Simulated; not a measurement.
# RhO2H2, PBEsol with spin-orbit coupling: a self-consistent calculation at fixed positions

Program: an electronic-structure code (development build), plane waves with its own PAW datasets. The cell is a known structure type with other elements put in, at an estimated volume. It was generated, and needn't be a real material.

## Input

Lengths are in Å, energies in eV and positions fractional. Keys for the starting density, mixing and convergence are left out.

```yaml
crystal:
  lattice:
    - [1.55310341, 2.69005092, 0.0]
    - [-1.55310341, 2.69005092, 0.0]
    - [0.0, 0.0, 4.71170515]
  atoms:
    - { symbol: Rh, position: [0.0, 0.0, 0.0], spin: 1, spin_axis: [0.99785, 0.06295, 0.01844] }
    - { symbol: O, position: [0.3333, 0.3334, 0.2216] }
    - { symbol: O, position: [0.6667, 0.6666, 0.7784] }
    - { symbol: H, position: [0.3333, 0.3334, 0.4303] }
    - { symbol: H, position: [0.6667, 0.6666, 0.5697] }
kpoints:
  mp_grid: { grid: [7, 7, 4], shift: [0.0, 0.0, 0.0] }
magnetization:
  noncollinear: true
  spin_orbit: true
scf:
  occupations: { method: fermi_dirac }
hamiltonian:
  pseudopotentials: { kind: paw_fr }
  xc: pbesol
basis:
  ecutwfc: 420
```

## Result

- Free energy: -7490.7744 eV per cell, -1498.1549 eV per atom (its zero depends on the PAW datasets)
- Energy extrapolated to zero smearing: -7490.7317 eV per cell
- Valence electrons: 31
- k-points at the start of the run: 99
- Spin: spinor wavefunctions
- Total spin moment of the cell: about (0.0, 0.0, 0.0) μB

Electrons near each atom are the smooth valence density's integral over a sphere (radii in Å: Rh 1.40, O 0.95, H 0.66). The spheres may overlap, only waves up to 11 Å⁻¹ are summed, and the values aren't ionic charges. The spin moments are the program's own, under a smooth weight round each atom that overlaps its neighbours', so an atom can show some of a neighbour's spin and they needn't add up to the total.

| Atom | Electrons | Spin moment (x, y, z), μB |
|---|---|---|
| Rh 1 | 16.62 | 0.02, 0.00, 0.00 |
| O 2 | 5.85 | 0.01, 0.00, 0.00 |
| O 3 | 5.85 | 0.01, 0.00, 0.00 |
| H 4 | 1.01 | 0.00, 0.00, 0.00 |
| H 5 | 1.01 | 0.00, 0.00, 0.00 |

Long-wave Fourier components of the smooth valence density, as its integral over the cell times exp(-iG·r), in electrons:

| h k l | d, Å | Re | Im |
|---|---|---|---|
| 0 0 1 | 4.712 | 14.4 | 0.00 |
| 0 1 0 | 2.690 | 5.18 | 0.00 |
| 1 0 0 | 2.690 | 5.19 | 0.00 |
| 1 1 0 | 2.690 | 5.19 | 0.00 |
| 0 0 2 | 2.356 | 1.97 | 0.00 |
| 0 1 1 | 2.336 | 1.62 | 0.00 |
| 0 1 -1 | 2.336 | 14.5 | 0.00 |
| 1 0 1 | 2.336 | 1.62 | 0.00 |
| 1 0 -1 | 2.336 | 14.5 | 0.00 |
| 1 1 1 | 2.336 | 14.5 | 0.00 |
| 1 1 -1 | 2.336 | 1.62 | 0.00 |
| 0 1 2 | 1.772 | 6.61 | 0.00 |
| 0 1 -2 | 1.772 | 8.67 | 0.00 |
| 1 0 2 | 1.772 | 6.61 | 0.00 |

This state isn't known to be the ground state.
